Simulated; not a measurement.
# ZrPd2, revPBE: a self-consistent calculation at fixed positions

Program: an electronic-structure code (development build), plane waves with its own PAW datasets. The cell is a known structure type with other elements put in, at an estimated volume. It was generated, and needn't be a real material.

## Input

Lengths are in Å, energies in eV and positions fractional. Keys for the starting density, mixing and convergence are left out.

```yaml
crystal:
  lattice:
    - [2.03594568, 3.52635798, 0.0]
    - [-2.03594568, 3.52635798, 0.0]
    - [0.0, 0.0, 3.22261344]
  atoms:
    - { symbol: Zr, position: [0.0, 0.0, 0.0] }
    - { symbol: Pd, position: [0.3333, 0.3334, 0.5] }
    - { symbol: Pd, position: [0.6666, 0.6667, 0.5] }
kpoints:
  mp_grid: { grid: [5, 5, 6], shift: [0.0, 0.0, 0.0] }
magnetization:
  spin_polarized: false
scf:
  occupations: { method: fermi_dirac, width: 0.0632 }
  lower_state_search: "off"
hamiltonian:
  pseudopotentials: { kind: paw }
  xc: revpbe
basis:
  ecutwfc: 420
```

## Result

- Free energy: -18145.2586 eV per cell, -6048.4195 eV per atom (its zero depends on the PAW datasets)
- Energy extrapolated to zero smearing: -18145.2297 eV per cell
- Valence electrons: 48
- k-points at the start of the run: 36
- Spin: not polarised

Electrons near each atom are the smooth valence density's integral over a sphere (radii in Å: Zr 1.40, Pd 1.40). The spheres may overlap, only waves up to 11 Å⁻¹ are summed, and the values aren't ionic charges.

| Atom | Electrons |
|---|---|
| Zr 1 | 10.17 |
| Pd 2 | 17.97 |
| Pd 3 | 17.97 |

Long-wave Fourier components of the smooth valence density, as the integral over the cell of the density times exp(-iG·r), in electrons:

| h k l | d, Å | Re | Im |
|---|---|---|---|
| 0 1 0 | 3.526 | -6.05 | 0.00 |
| 1 0 0 | 3.526 | -6.05 | 0.00 |
| 1 1 0 | 3.526 | -6.04 | 0.00 |
| 0 0 1 | 3.223 | -18.2 | 0.00 |
| 0 1 1 | 2.379 | 13.6 | 0.00 |
| 0 1 -1 | 2.379 | 13.6 | 0.00 |
| 1 0 1 | 2.379 | 13.6 | 0.00 |
| 1 0 -1 | 2.379 | 13.6 | 0.00 |
| 1 1 1 | 2.379 | 13.6 | 0.00 |
| 1 1 -1 | 2.379 | 13.6 | 0.00 |
| 1 -1 0 | 2.036 | 18.4 | 0.01 |
| 1 2 0 | 2.036 | 18.4 | 0.00 |
| 2 1 0 | 2.036 | 18.4 | 0.00 |
| 0 2 0 | 1.763 | -3.64 | 0.00 |

This state isn't known to be the ground state.
